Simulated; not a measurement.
# Hg2C2O6, r2SCAN: a self-consistent calculation at fixed positions

Program: an electronic-structure code (development build), plane waves with its own PAW datasets. The cell is a known structure type with other elements put in, then strained and with its atoms displaced. It was generated, and needn't be a real material.

## Input

Lengths are in Å, energies in eV and positions fractional. Keys for the starting density, mixing and convergence are left out.

```yaml
crystal:
  lattice:
    - [5.013231, -0.159575, -0.081141]
    - [-2.644812, 4.541781, 0.266225]
    - [-2.640023, 1.847592, 5.747231]
  atoms:
    - { symbol: Hg, position: [0.002145, 0.003068, 0.981525] }
    - { symbol: Hg, position: [0.491949, 0.513012, 0.487835] }
    - { symbol: C, position: [0.255858, 0.752792, 0.751912] }
    - { symbol: C, position: [0.75781, 0.229124, 0.251289] }
    - { symbol: O, position: [0.53755, 0.769527, 0.747664] }
    - { symbol: O, position: [0.24059, 0.032793, 0.74955] }
    - { symbol: O, position: [0.977499, 0.496752, 0.746798] }
    - { symbol: O, position: [0.483245, 0.273962, 0.247469] }
    - { symbol: O, position: [0.749708, 0.988482, 0.260388] }
    - { symbol: O, position: [0.007823, 0.52763, 0.238732] }
kpoints:
  mp_grid: { grid: [4, 4, 3], shift: [0.0, 0.0, 0.0] }
magnetization:
  spin_polarized: false
scf:
  occupations: { method: fermi_dirac, width: 0.0115 }
  lower_state_search: "off"
hamiltonian:
  pseudopotentials: { kind: paw }
  xc: r2scan
basis:
  ecutwfc: 500
```

## Result

- Free energy: -31562.3341 eV per cell, -3156.2334 eV per atom (its zero depends on the PAW datasets)
- Energy extrapolated to zero smearing: -31562.3341 eV per cell
- Valence electrons: 84
- k-points at the start of the run: 26
- Spin: not polarised

Electrons near each atom are the smooth valence density's integral over a sphere (radii in Å: Hg 1.40, C 1.06, O 0.95). The spheres may overlap, only waves up to 11 Å⁻¹ are summed, and the values aren't ionic charges.

| Atom | Electrons |
|---|---|
| Hg 1 | 18.45 |
| Hg 2 | 18.45 |
| C 3 | 4.78 |
| C 4 | 5.25 |
| O 5 | 5.79 |
| O 6 | 5.70 |
| O 7 | 5.86 |
| O 8 | 5.66 |
| O 9 | 6.04 |
| O 10 | 5.82 |

Long-wave Fourier components of the smooth valence density, as its integral over the cell times exp(-iG·r), in electrons:

| h k l | d, Å | Re | Im |
|---|---|---|---|
| 0 0 1 | 5.609 | -0.14 | 0.66 |
| 1 -1 -1 | 4.408 | -0.68 | -3.35 |
| 0 1 0 | 4.191 | 0.22 | 1.03 |
| 1 0 0 | 4.146 | 0.40 | 0.11 |
| 0 1 1 | 4.096 | 16.6 | 2.31 |
| 1 -1 0 | 3.836 | 17.9 | 1.48 |
| 1 0 -1 | 3.757 | 17.0 | -2.85 |
| 1 -1 -2 | 3.185 | 36.5 | -3.38 |
| 1 0 1 | 3.027 | 35.7 | 2.69 |
| 0 1 -1 | 2.913 | 33.9 | -4.45 |
| 0 1 2 | 2.819 | -0.31 | 2.89 |
| 0 0 2 | 2.804 | -5.88 | 4.08 |
| 1 -2 -1 | 2.618 | 15.4 | -1.81 |
| 1 0 -2 | 2.608 | -0.10 | -1.96 |

This state isn't known to be the ground state.
